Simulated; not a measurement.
# Zn12La, a composed functional: a self-consistent calculation at fixed positions

Program: an electronic-structure code (development build), plane waves with its own PAW datasets. The cell is a crystal's, with a point defect. It was generated, and needn't be a real material.

## Input

Lengths are in Å, energies in eV and positions fractional. Keys for the starting density, mixing and convergence are left out.

```yaml
crystal:
  lattice:
    - [-0.120164, -0.015676, 4.940555]
    - [4.760231, -4.411854, 2.37615]
    - [4.644645, 4.176104, -2.592649]
  atoms:
    - { symbol: Zn, position: [0.999317, 0.356656, 0.362556] }
    - { symbol: Zn, position: [0.357925, 0.640898, 0.356035] }
    - { symbol: Zn, position: [0.994724, 0.643205, 0.646511] }
    - { symbol: Zn, position: [0.633806, 0.358702, 0.637609] }
    - { symbol: Zn, position: [0.496597, 0.004393, 0.505888] }
    - { symbol: Zn, position: [0.511246, 0.495757, 0.999283] }
    - { symbol: Zn, position: [0.001075, 0.002455, 0.496986] }
    - { symbol: Zn, position: [0.010898, 0.501002, 0.004994] }
    - { symbol: Zn, position: [0.499896, 0.780688, 0.775453] }
    - { symbol: Zn, position: [0.28197, 0.225915, 0.776405] }
    - { symbol: Zn, position: [0.503218, 0.224821, 0.216262] }
    - { symbol: Zn, position: [0.72203, 0.779672, 0.22622] }
    - { symbol: La, position: [0.003749, 0.997052, 0.999367] }
kpoints:
  mp_grid: { grid: [4, 3, 3], shift: [0.5, 0.5, 0.0] }
magnetization:
  spin_polarized: false
scf:
  occupations: { method: fermi_dirac }
  lower_state_search: "off"
hamiltonian:
  pseudopotentials: { kind: paw }
  xc: { exchange: b88, correlation: pbe }
basis:
  ecutwfc: 420
```

## Result

- Free energy: -46214.6784 eV per cell, -3554.9753 eV per atom (its zero depends on the PAW datasets)
- Energy extrapolated to zero smearing: -46214.6236 eV per cell
- Valence electrons: 155
- k-points at the start of the run: 18
- Spin: not polarised

Electrons near each atom are the smooth valence density's integral over a sphere (radii in Å: Zn 1.40, La 1.40). The spheres may overlap, only waves up to 11 Å⁻¹ are summed, and the values aren't ionic charges.

| Atom | Electrons |
|---|---|
| Zn 1 | 11.37 |
| Zn 2 | 11.34 |
| Zn 3 | 11.36 |
| Zn 4 | 11.33 |
| Zn 5 | 11.61 |
| Zn 6 | 11.64 |
| Zn 7 | 11.64 |
| Zn 8 | 11.61 |
| Zn 9 | 11.50 |
| Zn 10 | 11.46 |
| Zn 11 | 11.52 |
| Zn 12 | 11.41 |
| La 13 | 8.32 |

Long-wave Fourier components of the smooth valence density, as its integral over the cell times exp(-iG·r), in electrons:

| h k l | d, Å | Re | Im |
|---|---|---|---|
| 0 1 0 | 6.499 | -11.3 | -0.69 |
| 0 0 1 | 6.166 | -11.6 | 0.13 |
| 0 1 1 | 4.693 | -16.5 | 0.71 |
| 1 0 -1 | 4.457 | -9.52 | 0.81 |
| 1 1 -1 | 4.292 | -8.51 | 2.57 |
| 1 1 0 | 4.286 | -9.28 | 1.10 |
| 0 1 -1 | 4.282 | -16.3 | -0.17 |
| 1 0 0 | 4.261 | -10.1 | -0.13 |
| 1 -1 -1 | 3.266 | 1.91 | -0.58 |
| 0 2 0 | 3.250 | -0.97 | 0.92 |
| 1 0 -2 | 3.191 | 3.65 | -1.88 |
| 1 2 0 | 3.144 | 3.60 | -1.51 |
| 1 -1 0 | 3.115 | 3.51 | -1.04 |
| 0 0 2 | 3.083 | -0.88 | -1.24 |

This state isn't known to be the ground state.
